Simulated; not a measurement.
# Pb2SiTeO5As, RPBE: a self-consistent calculation at fixed positions

Program: an electronic-structure code (development build), plane waves with its own PAW datasets. The cell is a crystal's, with a point defect. It was generated, and needn't be a real material.

## Input

Lengths are in Å, energies in eV and positions fractional. Keys for the starting density, mixing and convergence are left out.

```yaml
crystal:
  lattice:
    - [-2.954288, 2.990993, 4.209204]
    - [2.907133, -2.90601, 4.11574]
    - [3.013501, 2.965224, -4.149094]
  atoms:
    - { symbol: Pb, position: [0.256263, 0.744036, 0.489447] }
    - { symbol: Pb, position: [0.741676, 0.262178, 0.49171] }
    - { symbol: Si, position: [0.998937, 0.005632, 0.007967] }
    - { symbol: Te, position: [0.478984, 0.478822, 0.989159] }
    - { symbol: O, position: [0.272474, 0.229588, 0.524944] }
    - { symbol: O, position: [0.225327, 0.712038, 0.92934] }
    - { symbol: O, position: [0.730624, 0.756721, 0.450288] }
    - { symbol: O, position: [0.721086, 0.276854, 0.982901] }
    - { symbol: O, position: [0.237912, 0.266831, 0.01153] }
    - { symbol: As, position: [0.694179, 0.731531, 0.989283] }
kpoints:
  mp_grid: { grid: [4, 4, 4], shift: [0.5, 0.0, 0.5] }
magnetization:
  spin_polarized: false
scf:
  occupations: { method: fermi_dirac }
  lower_state_search: "off"
hamiltonian:
  pseudopotentials: { kind: paw }
  xc: rpbe
basis:
  ecutwfc: 420
```

## Result

- Free energy: -39166.3187 eV per cell, -3916.6319 eV per atom (its zero depends on the PAW datasets)
- Energy extrapolated to zero smearing: -39166.2725 eV per cell
- Valence electrons: 93
- k-points at the start of the run: 32
- Spin: not polarised

Electrons near each atom are the smooth valence density's integral over a sphere (radii in Å: Pb 1.40, Si 1.40, Te 1.40, O 0.95, As 1.40). The spheres may overlap, only waves up to 11 Å⁻¹ are summed, and the values aren't ionic charges.

| Atom | Electrons |
|---|---|
| Pb 1 | 11.80 |
| Pb 2 | 11.79 |
| Si 3 | 3.09 |
| Te 4 | 15.62 |
| O 5 | 5.67 |
| O 6 | 5.63 |
| O 7 | 5.64 |
| O 8 | 5.74 |
| O 9 | 5.66 |
| As 10 | 15.19 |

Long-wave Fourier components of the smooth valence density, as its integral over the cell times exp(-iG·r), in electrons:

| h k l | d, Å | Re | Im |
|---|---|---|---|
| 1 0 0 | 4.890 | -16.6 | 5.01 |
| 1 0 -1 | 4.851 | -14.8 | 6.52 |
| 0 1 0 | 4.798 | -14.5 | 5.60 |
| 0 1 -1 | 4.796 | -13.6 | 6.71 |
| 0 0 1 | 4.241 | 11.0 | 2.02 |
| 1 1 -1 | 4.162 | -1.88 | -2.40 |
| 1 -1 0 | 4.156 | 11.0 | 1.41 |
| 1 1 0 | 2.980 | 10.7 | -0.74 |
| 1 -1 1 | 2.977 | 22.4 | 1.64 |
| 2 0 -1 | 2.974 | 12.2 | -7.22 |
| 1 1 -2 | 2.961 | 10.7 | -6.52 |
| 1 -1 -1 | 2.960 | 21.6 | 4.08 |
| 0 2 -1 | 2.908 | 9.44 | 1.14 |
| 1 0 1 | 2.562 | -6.55 | 3.41 |

This state isn't known to be the ground state.
